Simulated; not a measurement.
# LiGeAl, a composed functional: a self-consistent calculation at fixed positions

Program: an electronic-structure code (development build), plane waves with its own PAW datasets. The cell is a known structure type with other elements put in, then strained and with its atoms displaced. It was generated, and needn't be a real material.

## Input

Lengths are in Å, energies in eV and positions fractional. Keys for the starting density, mixing and convergence are left out.

```yaml
crystal:
  lattice:
    - [-0.105359, 2.892363, 3.06518]
    - [3.050484, -0.100116, 3.059938]
    - [2.996097, 2.832733, -0.045729]
  atoms:
    - { symbol: Li, position: [0.50476, 0.515976, 0.493904] }
    - { symbol: Ge, position: [0.9901, 0.013189, 0.022727] }
    - { symbol: Al, position: [0.255685, 0.258083, 0.244725] }
kpoints:
  mp_grid: { grid: [3, 3, 3], shift: [0, 0, 0] }
magnetization:
  spin_polarized: false
scf:
  occupations: { method: fermi_dirac, width: 0.0127 }
hamiltonian:
  pseudopotentials: { kind: paw }
  xc:
    exchange: hjs_pbesol
    correlation: pbesol
    exx: { coeff: 0.186, omega: 0.292 }
basis:
  ecutwfc: 420
```

## Result

The hybrid ran on the mesh above. Its free energy and density were then corrected to a 5×5×5 mesh, by adding the change that a PBEsol run showed between the two meshes.

- Free energy: -4994.4165 eV per cell, -1664.8055 eV per atom (its zero depends on the PAW datasets)
- Valence electrons: 20
- k-points at the start of the run: 14
- Spin: not polarised

Electrons near each atom are the smooth valence density's integral over a sphere (radii in Å: Li 1.40, Ge 1.40, Al 1.40). The spheres may overlap, only waves up to 11 Å⁻¹ are summed, and the values aren't ionic charges.

| Atom | Electrons |
|---|---|
| Li 1 | 2.74 |
| Ge 2 | 13.01 |
| Al 3 | 2.15 |

Long-wave Fourier components of the smooth valence density, as the integral over the cell of the density times exp(-iG·r), in electrons:

| h k l | d, Å | Re | Im |
|---|---|---|---|
| 1 0 0 | 3.554 | 8.61 | -0.16 |
| 0 1 0 | 3.549 | 8.58 | -1.55 |
| 0 0 1 | 3.459 | 8.43 | -2.37 |
| 1 1 1 | 3.391 | 8.33 | -0.77 |
| 1 1 0 | 3.085 | 11.1 | -0.42 |
| 0 1 1 | 3.072 | 10.9 | -2.30 |
| 1 0 1 | 2.909 | 10.8 | -0.75 |
| 1 0 -1 | 2.196 | 9.13 | 1.48 |
| 1 -1 0 | 2.171 | 9.11 | 1.22 |
| 1 2 1 | 2.159 | 8.89 | -2.16 |
| 0 1 -1 | 2.132 | 9.05 | 0.25 |
| 2 1 1 | 2.102 | 8.90 | -0.93 |
| 1 1 2 | 2.058 | 8.47 | -2.31 |
| 1 -1 -1 | 1.879 | 5.14 | 1.71 |

This state isn't known to be the ground state.
